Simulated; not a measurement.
# B4COCl6, PBE: a self-consistent calculation at fixed positions

Program: an electronic-structure code (development build), plane waves with its own PAW datasets. The cell matches entry 7111137 of the Crystallography Open Database, at 1.015 times its volume per atom.

## Input

Lengths are in Å, energies in eV and positions fractional. Keys for the starting density, mixing and convergence are left out.

```yaml
crystal:
  lattice:
    - [5.602636, 3.234685, 2.541205]
    - [-5.602636, 3.234685, 2.541205]
    - [0.0, -6.469371, 2.541205]
  atoms:
    - { symbol: B, position: [0.3011, 0.301, 0.3011] }
    - { symbol: B, position: [0.3183, 0.3183, 0.0671] }
    - { symbol: B, position: [0.0671, 0.3183, 0.3183] }
    - { symbol: B, position: [0.3183, 0.0671, 0.3183] }
    - { symbol: C, position: [0.5047, 0.5046, 0.5047] }
    - { symbol: O, position: [0.6484, 0.6483, 0.6484] }
    - { symbol: Cl, position: [0.11823, 0.11824, 0.79823] }
    - { symbol: Cl, position: [0.79823, 0.11823, 0.11824] }
    - { symbol: Cl, position: [0.11824, 0.79823, 0.11823] }
    - { symbol: Cl, position: [0.5373, 0.5373, 0.0806] }
    - { symbol: Cl, position: [0.0806, 0.5373, 0.5373] }
    - { symbol: Cl, position: [0.5373, 0.0806, 0.5373] }
kpoints:
  mp_grid: { grid: [3, 3, 3], shift: [0.0, 0.0, 0.0] }
magnetization:
  spin_polarized: false
scf:
  occupations: { method: fermi_dirac }
  lower_state_search: "off"
hamiltonian:
  pseudopotentials: { kind: paw }
  xc: pbe
basis:
  ecutwfc: 420
```

## Result

- Free energy: -7924.6693 eV per cell, -660.3891 eV per atom (its zero depends on the PAW datasets)
- Energy extrapolated to zero smearing: -7924.6693 eV per cell
- Valence electrons: 64
- k-points at the start of the run: 10
- Spin: not polarised

Electrons near each atom are the smooth valence density's integral over a sphere (radii in Å: B 1.15, C 1.06, O 0.95, Cl 1.28). The spheres may overlap, only waves up to 11 Å⁻¹ are summed, and the values aren't ionic charges.

| Atom | Electrons |
|---|---|
| B 1 | 3.74 |
| B 2 | 3.30 |
| B 3 | 3.30 |
| B 4 | 3.30 |
| C 5 | 5.20 |
| O 6 | 6.06 |
| Cl 7 | 6.34 |
| Cl 8 | 6.34 |
| Cl 9 | 6.34 |
| Cl 10 | 6.34 |
| Cl 11 | 6.34 |
| Cl 12 | 6.34 |

Long-wave Fourier components of the smooth valence density, as its integral over the cell times exp(-iG·r), in electrons:

| h k l | d, Å | Re | Im |
|---|---|---|---|
| 1 0 0 | 5.995 | -3.06 | -5.60 |
| 0 0 1 | 5.995 | -3.06 | -5.60 |
| 0 1 0 | 5.995 | -3.06 | -5.60 |
| 1 0 -1 | 5.603 | 8.93 | 0.00 |
| 0 1 -1 | 5.603 | 8.93 | 0.01 |
| 1 -1 0 | 5.603 | 8.93 | -0.01 |
| 1 1 -1 | 4.093 | 7.06 | 4.26 |
| 1 -1 -1 | 4.093 | 7.06 | -4.26 |
| 1 -1 1 | 4.093 | 7.06 | 4.27 |
| 1 0 1 | 3.548 | 1.55 | -0.58 |
| 0 1 1 | 3.548 | 1.55 | -0.58 |
| 1 1 0 | 3.548 | 1.55 | -0.58 |
| 1 0 -2 | 3.305 | -14.2 | -1.82 |
| 2 0 -1 | 3.305 | -14.2 | 1.82 |

This state isn't known to be the ground state.
